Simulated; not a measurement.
# As2Ti, PBEsol with spin-orbit coupling: a self-consistent calculation at fixed positions

Program: an electronic-structure code (development build), plane waves with its own PAW datasets. The cell is a known structure type with other elements put in, at an estimated volume. It was generated, and needn't be a real material.

## Input

Lengths are in Å, energies in eV and positions fractional. Keys for the starting density, mixing and convergence are left out.

```yaml
crystal:
  lattice:
    - [0.0, 2.796734, 2.796734]
    - [2.796734, 0.0, 2.796734]
    - [2.796734, 2.796734, 0.0]
  atoms:
    - { symbol: As, position: [0.25, 0.25, 0.25] }
    - { symbol: As, position: [0.75, 0.75, 0.75] }
    - { symbol: Ti, position: [0.0, 0.0, 0.0] }
kpoints:
  mp_grid: { grid: [6, 6, 6], shift: [0.0, 0.0, 0.0] }
magnetization:
  noncollinear: true
  spin_orbit: true
scf:
  occupations: { method: fermi_dirac }
hamiltonian:
  pseudopotentials: { kind: paw_fr }
  xc: pbesol
basis:
  ecutwfc: 420
```

## Result

- Free energy: -12099.3265 eV per cell, -4033.1088 eV per atom (its zero depends on the PAW datasets)
- Energy extrapolated to zero smearing: -12099.2945 eV per cell
- Valence electrons: 42
- k-points at the start of the run: 16
- Spin: spinor wavefunctions, with every site's spin moment under 0.01 μB

Electrons near each atom are the smooth valence density's integral over a sphere (radii in Å: As 1.40, Ti 1.40). The spheres may overlap, only waves up to 11 Å⁻¹ are summed, and the values aren't ionic charges.

| Atom | Electrons |
|---|---|
| As 1 | 14.59 |
| As 2 | 14.59 |
| Ti 3 | 11.90 |

Long-wave Fourier components of the smooth valence density, as its integral over the cell times exp(-iG·r), in electrons:

| h k l | d, Å | Re | Im |
|---|---|---|---|
| 0 0 1 | 3.229 | 7.84 | 0.00 |
| 0 1 0 | 3.229 | 7.84 | 0.00 |
| 1 0 0 | 3.229 | 7.84 | 0.00 |
| 1 1 1 | 3.229 | 7.84 | 0.00 |
| 0 1 1 | 2.797 | -12.3 | 0.00 |
| 1 0 1 | 2.797 | -12.3 | 0.00 |
| 1 1 0 | 2.797 | -12.3 | 0.00 |
| 0 1 -1 | 1.978 | 18.9 | 0.00 |
| 1 0 -1 | 1.978 | 18.9 | 0.00 |
| 1 1 2 | 1.978 | 18.9 | 0.00 |
| 1 2 1 | 1.978 | 18.9 | 0.00 |
| 1 -1 0 | 1.978 | 18.9 | 0.00 |
| 2 1 1 | 1.978 | 18.9 | 0.00 |
| 0 1 2 | 1.687 | 3.68 | 0.00 |

This state isn't known to be the ground state.
